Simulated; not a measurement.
# Ru2MnSb, HSE06: a self-consistent calculation at fixed positions

Program: an electronic-structure code (development build), plane waves with its own PAW datasets. The cell is a known structure type with other elements put in, at an estimated volume. It was generated, and needn't be a real material.

## Input

Lengths are in Å, energies in eV and positions fractional. Keys for the starting density, mixing and convergence are left out.

```yaml
crystal:
  lattice:
    - [0.0, 3.084416, 3.084416]
    - [3.084416, 0.0, 3.084416]
    - [3.084416, 3.084416, 0.0]
  atoms:
    - { symbol: Ru, position: [0.25, 0.25, 0.25] }
    - { symbol: Ru, position: [0.75, 0.75, 0.75] }
    - { symbol: Mn, position: [0.0, 0.0, 0.0] }
    - { symbol: Sb, position: [0.5, 0.5, 0.5] }
kpoints:
  mp_grid: { grid: [3, 3, 3], shift: [0, 0, 0] }
magnetization:
  spin_polarized: false
scf:
  occupations: { method: fermi_dirac, width: 0.0407 }
hamiltonian:
  pseudopotentials: { kind: paw }
  xc: hse06
basis:
  ecutwfc: 420
```

## Result

The hybrid ran on the mesh above. Its free energy and density were then corrected to a 5×5×5 mesh, by adding the change that a PBE run showed between the two meshes.

- Free energy: -22145.9625 eV per cell, -5536.4906 eV per atom (its zero depends on the PAW datasets)
- Valence electrons: 62
- k-points at the start of the run: 4
- Spin: not polarised

Electrons near each atom are the smooth valence density's integral over a sphere (radii in Å: Ru 1.40, Mn 1.40, Sb 1.40). The spheres may overlap, only waves up to 11 Å⁻¹ are summed, and the values aren't ionic charges.

| Atom | Electrons |
|---|---|
| Ru 1 | 15.33 |
| Ru 2 | 15.33 |
| Mn 3 | 14.63 |
| Sb 4 | 13.47 |

Long-wave Fourier components of the smooth valence density, as its integral over the cell times exp(-iG·r), in electrons:

| h k l | d, Å | Re | Im |
|---|---|---|---|
| 0 0 1 | 3.562 | 1.39 | 0.00 |
| 0 1 0 | 3.562 | 1.39 | 0.00 |
| 1 0 0 | 3.562 | 1.39 | 0.00 |
| 1 1 1 | 3.562 | 1.39 | 0.00 |
| 0 1 1 | 3.084 | -0.20 | 0.00 |
| 1 0 1 | 3.084 | -0.20 | 0.00 |
| 1 1 0 | 3.084 | -0.20 | 0.00 |
| 0 1 -1 | 2.181 | 27.8 | 0.00 |
| 1 0 -1 | 2.181 | 27.8 | 0.00 |
| 1 1 2 | 2.181 | 27.8 | 0.00 |
| 1 2 1 | 2.181 | 27.8 | 0.00 |
| 1 -1 0 | 2.181 | 27.8 | 0.00 |
| 2 1 1 | 2.181 | 27.8 | 0.00 |
| 0 1 2 | 1.860 | 1.60 | 0.00 |

This state isn't known to be the ground state.
